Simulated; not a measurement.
# F2H2KPAs, r2SCAN: a self-consistent calculation at fixed positions

Program: an electronic-structure code (development build), plane waves with its own PAW datasets. The cell is a crystal's, with a point defect. It was generated, and needn't be a real material.

## Input

Lengths are in Å, energies in eV and positions fractional. Keys for the starting density, mixing and convergence are left out.

```yaml
crystal:
  lattice:
    - [1.508724, -4.134694, 0.041068]
    - [-0.062751, 2.305064, -3.707945]
    - [5.601588, 3.910649, -0.061076]
  atoms:
    - { symbol: F, position: [0.352965, 0.656078, 0.070573] }
    - { symbol: F, position: [0.64136, 0.354165, 0.926944] }
    - { symbol: H, position: [0.102763, 0.899335, 0.296917] }
    - { symbol: H, position: [0.904757, 0.098327, 0.699097] }
    - { symbol: K, position: [0.497817, 0.48758, 0.504399] }
    - { symbol: P, position: [0.001484, 0.004453, 0.007147] }
    - { symbol: As, position: [0.599729, 0.246284, 0.149137] }
kpoints:
  mp_grid: { grid: [5, 5, 3], shift: [0.5, 0.5, 0.5] }
magnetization:
  spin_polarized: false
scf:
  occupations: { method: fermi_dirac }
  lower_state_search: "off"
hamiltonian:
  pseudopotentials: { kind: paw }
  xc: r2scan
basis:
  ecutwfc: 500
```

## Result

- Free energy: -8811.8087 eV per cell, -1258.8298 eV per atom (its zero depends on the PAW datasets)
- Energy extrapolated to zero smearing: -8811.7629 eV per cell
- Valence electrons: 45
- k-points at the start of the run: 38
- Spin: not polarised

Electrons near each atom are the smooth valence density's integral over a sphere (radii in Å: F 0.96, H 0.66, K 1.40, P 1.39, As 1.40). The spheres may overlap, only waves up to 11 Å⁻¹ are summed, and the values aren't ionic charges.

| Atom | Electrons |
|---|---|
| F 1 | 6.66 |
| F 2 | 7.13 |
| H 3 | 0.61 |
| H 4 | 0.60 |
| K 5 | 7.84 |
| P 6 | 4.27 |
| As 7 | 15.85 |

Long-wave Fourier components of the smooth valence density, as its integral over the cell times exp(-iG·r), in electrons:

| h k l | d, Å | Re | Im |
|---|---|---|---|
| 0 0 1 | 6.468 | 15.7 | -10.8 |
| 1 0 0 | 3.758 | -18.5 | 6.26 |
| 1 -1 -1 | 3.693 | -6.91 | -10.7 |
| 0 1 0 | 3.682 | -8.73 | -11.4 |
| 1 -1 0 | 3.607 | -1.27 | -9.16 |
| 0 1 1 | 3.519 | -2.12 | -6.33 |
| 1 0 -1 | 3.447 | -4.37 | -3.16 |
| 0 0 2 | 3.234 | 9.77 | -10.4 |
| 1 0 1 | 3.083 | -4.20 | 9.49 |
| 0 1 -1 | 2.955 | 4.03 | -4.56 |
| 1 -1 -2 | 2.916 | 4.60 | -3.30 |
| 1 -1 1 | 2.793 | -12.3 | 0.69 |
| 0 1 2 | 2.716 | -10.6 | 2.24 |
| 1 0 -2 | 2.623 | -4.91 | -8.79 |

This state isn't known to be the ground state.
